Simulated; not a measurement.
# Sb4Cu4, a composed functional: a self-consistent calculation at fixed positions

Program: an electronic-structure code (development build), plane waves with its own PAW datasets. The cell is a known structure type with other elements put in, at an estimated volume. It was generated, and needn't be a real material.

## Input

Lengths are in Å, energies in eV and positions fractional. Keys for the starting density, mixing and convergence are left out.

```yaml
crystal:
  lattice:
    - [4.95880921, 0.0, 0.0]
    - [0.0, 4.0431161, 0.0]
    - [0.0, 0.0, 7.51759835]
  atoms:
    - { symbol: Sb, position: [0.25, 0.5, 0.18132] }
    - { symbol: Sb, position: [0.75, 0.5, 0.81868] }
    - { symbol: Cu, position: [0.25, 0.0, 0.41838] }
    - { symbol: Cu, position: [0.75, 0.0, 0.58162] }
    - { symbol: Sb, position: [0.25, 0.0, 0.75927] }
    - { symbol: Sb, position: [0.75, 0.0, 0.24073] }
    - { symbol: Cu, position: [0.0, 0.5, 0.5] }
    - { symbol: Cu, position: [0.5, 0.5, 0.5] }
kpoints:
  mp_grid: { grid: [4, 5, 3], shift: [0.0, 0.0, 0.5] }
magnetization:
  spin_polarized: false
scf:
  occupations: { method: fermi_dirac }
  lower_state_search: "off"
hamiltonian:
  pseudopotentials: { kind: paw }
  xc: { exchange: { pbe: 0.29, rpbe: 0.71 }, correlation: lyp }
basis:
  ecutwfc: 420
```

## Result

- Free energy: -52461.3358 eV per cell, -6557.6670 eV per atom (its zero depends on the PAW datasets)
- Energy extrapolated to zero smearing: -52461.2940 eV per cell
- Valence electrons: 136
- k-points at the start of the run: 18
- Spin: not polarised

Electrons near each atom are the smooth valence density's integral over a sphere (radii in Å: Sb 1.40, Cu 1.40). The spheres may overlap, only waves up to 11 Å⁻¹ are summed, and the values aren't ionic charges.

| Atom | Electrons |
|---|---|
| Sb 1 | 13.18 |
| Sb 2 | 13.18 |
| Cu 3 | 18.97 |
| Cu 4 | 18.97 |
| Sb 5 | 13.09 |
| Sb 6 | 13.09 |
| Cu 7 | 18.90 |
| Cu 8 | 18.90 |

Long-wave Fourier components of the smooth valence density, as its integral over the cell times exp(-iG·r), in electrons:

| h k l | d, Å | Re | Im |
|---|---|---|---|
| 0 0 1 | 7.518 | -54.8 | 0.00 |
| 1 0 1 | 4.139 | -14.1 | 0.00 |
| 1 0 -1 | 4.139 | 14.1 | 0.00 |
| 0 1 0 | 4.043 | -0.03 | 0.00 |
| 0 0 2 | 3.759 | 14.1 | 0.00 |
| 0 1 1 | 3.561 | -3.24 | 0.00 |
| 0 1 -1 | 3.561 | -3.24 | 0.00 |
| 1 0 2 | 2.995 | 13.5 | 0.00 |
| 1 0 -2 | 2.995 | -13.5 | 0.00 |
| 1 1 1 | 2.892 | 18.7 | 0.00 |
| 1 1 -1 | 2.892 | -18.7 | 0.00 |
| 1 -1 1 | 2.892 | 18.7 | 0.00 |
| 1 -1 -1 | 2.892 | -18.7 | 0.00 |
| 0 1 2 | 2.753 | -19.1 | 0.00 |

This state isn't known to be the ground state.
